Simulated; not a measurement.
# O8Cr4Sr2, PBE +U: a self-consistent calculation at fixed positions

Program: an electronic-structure code (development build), plane waves with its own PAW datasets. The cell is a known structure type with other elements put in, at an estimated volume. It was generated, and needn't be a real material.

## Input

Lengths are in Å, energies in eV and positions fractional. Keys for the starting density, mixing and convergence are left out.

```yaml
crystal:
  lattice:
    - [5.59862326, 0.0, 0.0]
    - [0.0, 3.79156607, 0.0]
    - [-1.40050279, 0.0, 6.97084034]
  atoms:
    - { symbol: O, position: [0.6377, 0.25, 0.0746] }
    - { symbol: O, position: [0.3623, 0.75, 0.9254] }
    - { symbol: O, position: [0.1361, 0.25, 0.0713] }
    - { symbol: O, position: [0.8639, 0.75, 0.9287] }
    - { symbol: Cr, position: [0.3434, 0.25, 0.8882], spin: 3.0 }
    - { symbol: Cr, position: [0.6566, 0.75, 0.1118], spin: 3.0 }
    - { symbol: Sr, position: [0.7309, 0.25, 0.4273] }
    - { symbol: Sr, position: [0.2691, 0.75, 0.5727] }
    - { symbol: O, position: [0.5472, 0.25, 0.6968] }
    - { symbol: O, position: [0.4528, 0.75, 0.3032] }
    - { symbol: O, position: [0.0612, 0.25, 0.6934] }
    - { symbol: O, position: [0.9388, 0.75, 0.3066] }
    - { symbol: Cr, position: [0.8454, 0.25, 0.871], spin: -3.0 }
    - { symbol: Cr, position: [0.1546, 0.75, 0.129], spin: -3.0 }
kpoints:
  mp_grid: { grid: [4, 5, 3], shift: [0.0, 0.0, 0.0] }
magnetization:
  spin_polarized: true
scf:
  occupations: { method: fermi_dirac, width: 0.0145 }
hamiltonian:
  pseudopotentials: { kind: paw }
  xc: pbe
  hubbard:
    projectors: all-electron-ortho-atomic
    sites: [{ species: Cr, l: d, u_eff: 4.76 }]
basis:
  ecutwfc: 420
```

## Result

- Free energy: -25137.2352 eV per cell, -1795.5168 eV per atom (its zero depends on the PAW datasets)
- Energy extrapolated to zero smearing: -25137.2352 eV per cell
- Valence electrons: 124
- k-points at the start of the run: 21
- Spin: collinear
- Total spin moment of the cell: about 0.0 μB

Electrons near each atom are the smooth valence density's integral over a sphere (radii in Å: O 0.95, Cr 1.40, Sr 1.40). The spheres may overlap, only waves up to 11 Å⁻¹ are summed, and the values aren't ionic charges. The spin moments are the program's own, from other spheres that don't overlap.

| Atom | Electrons | Spin moment, μB |
|---|---|---|
| O 1 | 5.93 | 0.02 |
| O 2 | 5.93 | 0.02 |
| O 3 | 5.90 | 0.01 |
| O 4 | 5.90 | 0.01 |
| Cr 5 | 14.96 | 2.30 |
| Cr 6 | 14.96 | 2.30 |
| Sr 7 | 8.33 | 0.00 |
| Sr 8 | 8.33 | 0.00 |
| O 9 | 5.83 | -0.01 |
| O 10 | 5.83 | -0.01 |
| O 11 | 5.83 | 0.01 |
| O 12 | 5.83 | 0.01 |
| Cr 13 | 14.63 | -2.31 |
| Cr 14 | 14.63 | -2.31 |

Long-wave Fourier components of the smooth valence density, as its integral over the cell times exp(-iG·r), in electrons:

| h k l | d, Å | Re | Im |
|---|---|---|---|
| 0 0 1 | 6.971 | 34.7 | 0.00 |
| 1 0 0 | 5.489 | -1.83 | 0.00 |
| 1 0 -1 | 4.796 | -5.05 | 0.00 |
| 1 0 1 | 3.951 | 5.78 | 0.00 |
| 0 0 2 | 3.485 | 5.61 | 0.00 |
| 0 1 1 | 3.331 | 32.1 | 0.00 |
| 0 1 -1 | 3.331 | -32.1 | 0.00 |
| 1 0 -2 | 3.246 | 6.24 | 0.00 |
| 1 1 0 | 3.120 | 8.99 | 0.00 |
| 1 -1 0 | 3.120 | -8.99 | 0.00 |
| 1 1 -1 | 2.974 | -10.5 | 0.00 |
| 1 -1 -1 | 2.974 | 10.5 | 0.00 |
| 2 0 -1 | 2.745 | 11.3 | 0.00 |
| 2 0 0 | 2.744 | -10.4 | 0.00 |

This state isn't known to be the ground state.
